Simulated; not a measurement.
# Li2Cu2O4, PBEsol +U with spin-orbit coupling: a self-consistent calculation at fixed positions

Program: an electronic-structure code (development build), plane waves with its own PAW datasets. The cell is a known structure type with other elements put in, at an estimated volume. It was generated, and needn't be a real material.

## Input

Lengths are in Å, energies in eV and positions fractional. Keys for the starting density, mixing and convergence are left out.

```yaml
crystal:
  lattice:
    - [1.414843, 2.45058, 0.0]
    - [-1.414843, 2.45058, 0.0]
    - [0.0, 0.0, 10.132041]
  atoms:
    - { symbol: Li, position: [0.0, 0.0, 0.0] }
    - { symbol: Li, position: [0.0, 0.0, 0.5] }
    - { symbol: Cu, position: [0.3333, 0.3334, 0.75], spin: 1, spin_axis: [-0.34268, 0.33262, 0.8786] }
    - { symbol: Cu, position: [0.6666, 0.6667, 0.25], spin: 1, spin_axis: [-0.34268, 0.33262, 0.8786] }
    - { symbol: O, position: [0.3333, 0.3334, 0.1285] }
    - { symbol: O, position: [0.6666, 0.6667, 0.6285] }
    - { symbol: O, position: [0.3333, 0.3334, 0.3715] }
    - { symbol: O, position: [0.6667, 0.6667, 0.8715] }
kpoints:
  mp_grid: { grid: [7, 7, 2], shift: [0.0, 0.0, 0.5] }
magnetization:
  noncollinear: true
  spin_orbit: true
scf:
  occupations: { method: fermi_dirac }
hamiltonian:
  pseudopotentials: { kind: paw_fr }
  xc: pbesol
  hubbard:
    projectors: all-electron-ortho-atomic
    sites: [{ species: Cu, l: d, u_eff: 4.06 }]
basis:
  ecutwfc: 420
```

## Result

- Free energy: -15822.3396 eV per cell, -1977.7924 eV per atom (its zero depends on the PAW datasets)
- Energy extrapolated to zero smearing: -15822.2982 eV per cell
- Valence electrons: 68
- k-points at the start of the run: 98
- Spin: spinor wavefunctions
- Total spin moment of the cell: about (0.0, 0.0, 0.0) μB

Electrons near each atom are the smooth valence density's integral over a sphere (radii in Å: Li 1.40, Cu 1.40, O 0.95). The spheres may overlap, only waves up to 11 Å⁻¹ are summed, and the values aren't ionic charges. The spin moments are the program's own, under a smooth weight round each atom that overlaps its neighbours', so an atom can show some of a neighbour's spin and they needn't add up to the total.

| Atom | Electrons | Spin moment (x, y, z), μB |
|---|---|---|
| Li 1 | 3.43 | 0.00, 0.00, 0.00 |
| Li 2 | 3.43 | 0.00, 0.00, 0.00 |
| Cu 3 | 19.05 | -0.53, -0.55, -0.03 |
| Cu 4 | 19.05 | 0.53, 0.55, 0.02 |
| O 5 | 5.57 | 0.42, 0.43, 0.02 |
| O 6 | 5.57 | -0.42, -0.43, -0.02 |
| O 7 | 5.57 | 0.42, 0.43, 0.02 |
| O 8 | 5.57 | -0.42, -0.43, -0.02 |

Eigenvalues of the Hubbard occupation matrices (spin and orbital together):

- Cu 3 3d: 0.69 0.69 0.98 0.98 0.99 0.99 1.00 1.00 1.00 1.00
- Cu 4 3d: 0.69 0.69 0.98 0.98 0.99 0.99 1.00 1.00 1.00 1.00

Long-wave Fourier components of the smooth valence density, as its integral over the cell times exp(-iG·r), in electrons:

| h k l | d, Å | Re | Im |
|---|---|---|---|
| 0 0 2 | 5.066 | -30.1 | 0.00 |
| 0 0 4 | 2.533 | 14.5 | 0.00 |
| 1 1 0 | 2.451 | -17.2 | 0.00 |
| 0 1 0 | 2.451 | -17.2 | 0.01 |
| 1 0 0 | 2.451 | -17.2 | -0.01 |
| 1 1 1 | 2.382 | -13.0 | 0.00 |
| 1 1 -1 | 2.382 | 13.0 | 0.00 |
| 0 1 1 | 2.382 | 13.0 | 0.00 |
| 0 1 -1 | 2.382 | -13.0 | 0.00 |
| 1 0 1 | 2.382 | 13.0 | 0.01 |
| 1 0 -1 | 2.382 | -13.0 | 0.00 |
| 1 1 2 | 2.206 | 15.6 | 0.00 |
| 1 1 -2 | 2.206 | 15.6 | 0.00 |
| 0 1 2 | 2.206 | 15.6 | 0.00 |

This state isn't known to be the ground state.
